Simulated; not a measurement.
# Fe2B2Tm, PBE: a self-consistent calculation at fixed positions

Program: an electronic-structure code (development build), plane waves with its own PAW datasets. The cell is strained, with displaced atoms. It was generated, and needn't be a real material.

## Input

Lengths are in Å, energies in eV and positions fractional. Keys for the starting density, mixing and convergence are left out.

```yaml
crystal:
  lattice:
    - [0.00338, 3.487346, 0.006882]
    - [3.441934, 0.00338, -0.030518]
    - [1.763304, 1.736197, -4.75575]
  atoms:
    - { symbol: Fe, position: [0.754635, 0.214334, 0.494177] }
    - { symbol: Fe, position: [0.206364, 0.740561, 0.549941] }
    - { symbol: B, position: [0.367895, 0.34615, 0.243867] }
    - { symbol: B, position: [0.528182, 0.632406, 0.814078] }
    - { symbol: Tm, position: [0.03437, 0.999418, 0.995229] }
kpoints:
  mp_grid: { grid: [6, 6, 4], shift: [0.0, 0.0, 0.0] }
magnetization:
  spin_polarized: false
scf:
  occupations: { method: tetrahedron }
  lower_state_search: "off"
hamiltonian:
  pseudopotentials: { kind: paw }
  xc: pbe
basis:
  ecutwfc: 420
```

## Result

- Free energy: -22184.2618 eV per cell, -4436.8524 eV per atom (its zero depends on the PAW datasets)
- Valence electrons: 61
- k-points at the start of the run: 76
- Spin: not polarised

Electrons near each atom are the smooth valence density's integral over a sphere (radii in Å: Fe 1.40, B 1.15, Tm 1.40). The spheres may overlap, only waves up to 11 Å⁻¹ are summed, and the values aren't ionic charges.

| Atom | Electrons |
|---|---|
| Fe 1 | 16.27 |
| Fe 2 | 16.34 |
| B 3 | 2.89 |
| B 4 | 3.00 |
| Tm 5 | 21.25 |

Long-wave Fourier components of the smooth valence density, as its integral over the cell times exp(-iG·r), in electrons:

| h k l | d, Å | Re | Im |
|---|---|---|---|
| 0 0 1 | 4.743 | -6.73 | 4.19 |
| 1 0 0 | 3.277 | 17.2 | -4.05 |
| 1 0 1 | 3.269 | 14.8 | -3.43 |
| 0 1 1 | 3.253 | 7.53 | 0.87 |
| 0 1 0 | 3.217 | 16.5 | 0.23 |
| 1 1 1 | 2.452 | -4.38 | -4.55 |
| 1 -1 0 | 2.447 | -4.37 | -2.12 |
| 0 0 2 | 2.372 | 29.4 | -3.60 |
| 0 1 2 | 2.349 | 21.7 | -0.38 |
| 1 0 -1 | 2.347 | 7.30 | -4.59 |
| 1 0 2 | 2.338 | 10.4 | -1.52 |
| 0 1 -1 | 2.309 | 15.8 | 0.41 |
| 1 -1 -1 | 2.188 | 29.4 | -0.75 |
| 1 1 2 | 2.187 | 30.2 | -2.13 |

This state isn't known to be the ground state.
